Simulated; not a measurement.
# Se8Sr4Sb2, a composed functional: a self-consistent calculation at fixed positions

Program: an electronic-structure code (development build), plane waves with its own PAW datasets. The cell is a known structure type with other elements put in, at an estimated volume. It was generated, and needn't be a real material.

## Input

Lengths are in Å, energies in eV and positions fractional. Keys for the starting density, mixing and convergence are left out.

```yaml
crystal:
  lattice:
    - [-10.360993, 0.0, 0.0]
    - [0.0, -5.310966, 3.733242]
    - [0.0, 5.310966, 3.733242]
  atoms:
    - { symbol: Se, position: [0.4381, 0.1397, 0.5761] }
    - { symbol: Se, position: [0.5619, 0.5761, 0.1397] }
    - { symbol: Se, position: [0.0619, 0.1397, 0.5761] }
    - { symbol: Se, position: [0.9381, 0.5761, 0.1397] }
    - { symbol: Sr, position: [0.75, 0.3625, 0.7417] }
    - { symbol: Sr, position: [0.25, 0.7417, 0.3625] }
    - { symbol: Se, position: [0.75, 0.8363, 0.6957] }
    - { symbol: Se, position: [0.25, 0.6957, 0.8363] }
    - { symbol: Sb, position: [0.75, 0.7632, 0.3122] }
    - { symbol: Sb, position: [0.25, 0.3122, 0.7632] }
    - { symbol: Se, position: [0.75, 0.1121, 0.2645] }
    - { symbol: Se, position: [0.25, 0.2645, 0.1121] }
    - { symbol: Sr, position: [0.0, 0.0, 0.0] }
    - { symbol: Sr, position: [0.5, 0.0, 0.0] }
kpoints:
  mp_grid: { grid: [2, 3, 3], shift: [0.0, 0.0, 0.0] }
magnetization:
  spin_polarized: false
scf:
  occupations: { method: fermi_dirac, width: 0.0854 }
  lower_state_search: "off"
hamiltonian:
  pseudopotentials: { kind: paw }
  xc:
    exchange: { pbe: { weight: 1.0, kappa: 0.631, mu: 0.2722 } }
    correlation: lda
basis:
  ecutwfc: 420
```

## Result

- Free energy: -71859.5930 eV per cell, -5132.8281 eV per atom (its zero depends on the PAW datasets)
- Energy extrapolated to zero smearing: -71859.4946 eV per cell
- Valence electrons: 198
- k-points at the start of the run: 8
- Spin: not polarised

Electrons near each atom are the smooth valence density's integral over a sphere (radii in Å: Se 1.40, Sr 1.40, Sb 1.40). The spheres may overlap, only waves up to 11 Å⁻¹ are summed, and the values aren't ionic charges.

| Atom | Electrons |
|---|---|
| Se 1 | 15.21 |
| Se 2 | 15.21 |
| Se 3 | 15.21 |
| Se 4 | 15.21 |
| Sr 5 | 8.01 |
| Sr 6 | 8.01 |
| Se 7 | 15.25 |
| Se 8 | 15.25 |
| Sb 9 | 13.56 |
| Sb 10 | 13.56 |
| Se 11 | 15.29 |
| Se 12 | 15.29 |
| Sr 13 | 8.02 |
| Sr 14 | 8.02 |

Long-wave Fourier components of the smooth valence density, as its integral over the cell times exp(-iG·r), in electrons:

| h k l | d, Å | Re | Im |
|---|---|---|---|
| 0 0 1 | 6.108 | 11.5 | -3.95 |
| 0 1 0 | 6.108 | 11.5 | -3.95 |
| 0 1 -1 | 5.311 | -36.9 | 0.00 |
| 1 0 1 | 5.262 | 27.3 | -8.92 |
| 1 0 -1 | 5.262 | -27.3 | -8.92 |
| 1 1 0 | 5.262 | -27.3 | 8.92 |
| 1 -1 0 | 5.262 | 27.3 | 8.92 |
| 2 0 0 | 5.181 | -40.1 | 0.00 |
| 1 1 -1 | 4.726 | 4.35 | 0.00 |
| 1 -1 1 | 4.726 | -4.35 | 0.00 |
| 2 0 1 | 3.951 | 4.07 | -9.78 |
| 2 0 -1 | 3.951 | 4.07 | 9.78 |
| 2 1 0 | 3.951 | 4.07 | -9.78 |
| 2 -1 0 | 3.951 | 4.07 | 9.78 |

This state isn't known to be the ground state.
